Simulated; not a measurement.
# H2O2InC2, r2SCAN: a self-consistent calculation at fixed positions

Program: an electronic-structure code (development build), plane waves with its own PAW datasets. The cell is a known structure type with other elements put in, at an estimated volume. It was generated, and needn't be a real material.

## Input

Lengths are in Å, energies in eV and positions fractional. Keys for the starting density, mixing and convergence are left out.

```yaml
crystal:
  lattice:
    - [2.818147, 0.0, 0.0]
    - [-1.409074, 2.440592, 0.0]
    - [0.0, 0.0, 29.955455]
  atoms:
    - { symbol: H, position: [0.66667, 0.33333, 0.38533] }
    - { symbol: O, position: [0.66667, 0.33333, 0.41826] }
    - { symbol: In, position: [0.0, 0.0, 0.45852] }
    - { symbol: O, position: [0.33333, 0.66667, 0.49822] }
    - { symbol: H, position: [0.33333, 0.66667, 0.53125] }
    - { symbol: C, position: [0.33333, 0.66667, 0.61751] }
    - { symbol: C, position: [0.66667, 0.33333, 0.6175] }
kpoints:
  mp_grid: { grid: [7, 7, 1], shift: [0.0, 0.0, 0.0] }
magnetization:
  spin_polarized: false
scf:
  occupations: { method: fermi_dirac }
  lower_state_search: "off"
hamiltonian:
  pseudopotentials: { kind: paw }
  xc: r2scan
basis:
  ecutwfc: 500
```

## Result

- Free energy: -7277.8462 eV per cell, -1039.6923 eV per atom (its zero depends on the PAW datasets)
- Energy extrapolated to zero smearing: -7277.8232 eV per cell
- Valence electrons: 35
- k-points at the start of the run: 8
- Spin: not polarised

Electrons near each atom are the smooth valence density's integral over a sphere (radii in Å: H 0.66, O 0.95, In 1.40, C 1.06). The spheres may overlap, only waves up to 11 Å⁻¹ are summed, and the values aren't ionic charges.

| Atom | Electrons |
|---|---|
| H 1 | 0.98 |
| O 2 | 6.07 |
| In 3 | 12.63 |
| O 4 | 6.08 |
| H 5 | 0.97 |
| C 6 | 3.90 |
| C 7 | 3.89 |

Long-wave Fourier components of the smooth valence density, as its integral over the cell times exp(-iG·r), in electrons:

| h k l | d, Å | Re | Im |
|---|---|---|---|
| 0 0 1 | 29.956 | -31.2 | -1.42 |
| 0 0 2 | 14.978 | 21.6 | 4.28 |
| 0 0 3 | 9.985 | -10.3 | -8.80 |
| 0 0 4 | 7.489 | 1.53 | 13.6 |
| 0 0 5 | 5.991 | 2.35 | -16.5 |
| 0 0 6 | 4.993 | -1.75 | 15.8 |
| 0 0 7 | 4.279 | -1.02 | -11.4 |
| 0 0 8 | 3.744 | 3.32 | 5.18 |
| 0 0 9 | 3.328 | -3.63 | 0.52 |
| 0 0 10 | 2.995 | 2.05 | -3.68 |
| 0 0 11 | 2.723 | 0.21 | 3.76 |
| 0 0 12 | 2.496 | -1.84 | -1.69 |
| 1 -1 0 | 2.441 | 0.21 | 0.00 |
| 0 1 0 | 2.441 | 0.21 | 0.00 |

This state isn't known to be the ground state.
